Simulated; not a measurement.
# Eu6Ni2Co2, PBEsol: a self-consistent calculation at fixed positions

Program: an electronic-structure code (development build), plane waves with its own PAW datasets. The cell is a known structure type with other elements put in, at an estimated volume. It was generated, and needn't be a real material.

## Input

Lengths are in Å, energies in eV and positions fractional. Keys for the starting density, mixing and convergence are left out.

```yaml
crystal:
  lattice:
    - [0.0, 3.907994, 0.0]
    - [6.872669, -1.953997, 0.0]
    - [3.195404, 0.0, -9.238739]
  atoms:
    - { symbol: Eu, position: [0.36691, 0.73382, 0.99913] }
    - { symbol: Eu, position: [0.63309, 0.26618, 0.00087] }
    - { symbol: Eu, position: [0.36179, 0.72358, 0.37397] }
    - { symbol: Eu, position: [0.63821, 0.27642, 0.62603] }
    - { symbol: Eu, position: [0.10373, 0.20746, 0.3227] }
    - { symbol: Eu, position: [0.89627, 0.79254, 0.6773] }
    - { symbol: Ni, position: [0.0354, 0.0708, 0.8575] }
    - { symbol: Ni, position: [0.9646, 0.9292, 0.1425] }
    - { symbol: Co, position: [0.2378, 0.4756, 0.7629] }
    - { symbol: Co, position: [0.7622, 0.5244, 0.2371] }
kpoints:
  mp_grid: { grid: [5, 3, 2], shift: [0.0, 0.5, 0.5] }
magnetization:
  spin_polarized: false
scf:
  occupations: { method: fermi_dirac }
  lower_state_search: "off"
hamiltonian:
  pseudopotentials: { kind: paw }
  xc: pbesol
basis:
  ecutwfc: 420
```

## Result

- Free energy: -73744.4975 eV per cell, -7374.4497 eV per atom (its zero depends on the PAW datasets)
- Energy extrapolated to zero smearing: -73741.9794 eV per cell
- Valence electrons: 172
- k-points at the start of the run: 15
- Spin: not polarised

Electrons near each atom are the smooth valence density's integral over a sphere (radii in Å: Eu 1.40, Ni 1.38, Co 1.39). The spheres may overlap, only waves up to 11 Å⁻¹ are summed, and the values aren't ionic charges.

| Atom | Electrons |
|---|---|
| Eu 1 | 14.75 |
| Eu 2 | 14.75 |
| Eu 3 | 14.75 |
| Eu 4 | 14.75 |
| Eu 5 | 14.79 |
| Eu 6 | 14.79 |
| Ni 7 | 17.52 |
| Ni 8 | 17.52 |
| Co 9 | 16.48 |
| Co 10 | 16.48 |

Long-wave Fourier components of the smooth valence density, as its integral over the cell times exp(-iG·r), in electrons:

| h k l | d, Å | Re | Im |
|---|---|---|---|
| 0 0 1 | 9.239 | 20.0 | 0.00 |
| 0 1 0 | 6.495 | -1.03 | 0.00 |
| 0 1 1 | 6.385 | 24.7 | 0.00 |
| 0 1 -1 | 4.647 | 2.15 | 0.00 |
| 0 0 2 | 4.619 | -26.8 | 0.00 |
| 0 1 2 | 4.528 | 24.1 | 0.00 |
| 1 0 0 | 3.742 | 19.4 | 0.00 |
| 1 -1 0 | 3.742 | 19.4 | 0.00 |
| 1 0 1 | 3.588 | 13.9 | 0.00 |
| 1 -1 -1 | 3.588 | 13.9 | 0.00 |
| 0 2 1 | 3.435 | 9.57 | 0.00 |
| 1 0 -1 | 3.360 | -2.86 | 0.00 |
| 1 -1 1 | 3.360 | -2.86 | 0.00 |
| 0 1 -2 | 3.291 | 7.03 | 0.00 |

This state isn't known to be the ground state.
